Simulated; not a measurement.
# H3MgK, revPBE: a self-consistent calculation at fixed positions

Program: an electronic-structure code (development build), plane waves with its own PAW datasets. The cell is strained, with displaced atoms. It was generated, and needn't be a real material.

## Input

Lengths are in Å, energies in eV and positions fractional. Keys for the starting density, mixing and convergence are left out.

```yaml
crystal:
  lattice:
    - [4.150809, 0.039751, 0.002336]
    - [0.039751, 4.023769, 0.005199]
    - [0.002336, 0.005199, 4.038921]
  atoms:
    - { symbol: H, position: [0.985615, 0.451516, 0.543648] }
    - { symbol: H, position: [0.476094, 0.96351, 0.519336] }
    - { symbol: H, position: [0.523073, 0.458273, 0.07403] }
    - { symbol: Mg, position: [0.450689, 0.502215, 0.522372] }
    - { symbol: K, position: [0.071377, 0.076775, 0.955496] }
kpoints:
  mp_grid: { grid: [4, 5, 5], shift: [0.0, 0.0, 0.5] }
magnetization:
  spin_polarized: false
scf:
  occupations: { method: fermi_dirac }
  lower_state_search: "off"
hamiltonian:
  pseudopotentials: { kind: paw }
  xc: revpbe
basis:
  ecutwfc: 420
```

## Result

- Free energy: -3514.9923 eV per cell, -702.9985 eV per atom (its zero depends on the PAW datasets)
- Energy extrapolated to zero smearing: -3514.9923 eV per cell
- Valence electrons: 22
- k-points at the start of the run: 51
- Spin: not polarised

Electrons near each atom are the smooth valence density's integral over a sphere (radii in Å: H 0.66, Mg 1.40, K 1.40). The spheres may overlap, only waves up to 11 Å⁻¹ are summed, and the values aren't ionic charges.

| Atom | Electrons |
|---|---|
| H 1 | 0.68 |
| H 2 | 0.68 |
| H 3 | 0.68 |
| Mg 4 | 8.99 |
| K 5 | 7.92 |

Long-wave Fourier components of the smooth valence density, as its integral over the cell times exp(-iG·r), in electrons:

| h k l | d, Å | Re | Im |
|---|---|---|---|
| 1 0 0 | 4.150 | -2.80 | -5.15 |
| 0 0 1 | 4.039 | -2.81 | 2.77 |
| 0 1 0 | 4.023 | -3.24 | -3.11 |
| 1 1 0 | 2.917 | 8.91 | -2.43 |
| 1 0 1 | 2.896 | 11.0 | 1.03 |
| 1 0 -1 | 2.893 | 9.16 | -0.54 |
| 1 -1 0 | 2.861 | 10.6 | 2.33 |
| 0 1 1 | 2.854 | 10.8 | -1.94 |
| 0 1 -1 | 2.847 | 9.69 | -2.86 |
| 1 1 1 | 2.368 | -1.27 | -3.35 |
| 1 1 -1 | 2.362 | -2.73 | -5.22 |
| 1 -1 -1 | 2.336 | -0.01 | -3.65 |
| 1 -1 1 | 2.333 | -0.95 | -0.93 |
| 2 0 0 | 2.075 | 8.35 | 1.08 |

This state isn't known to be the ground state.
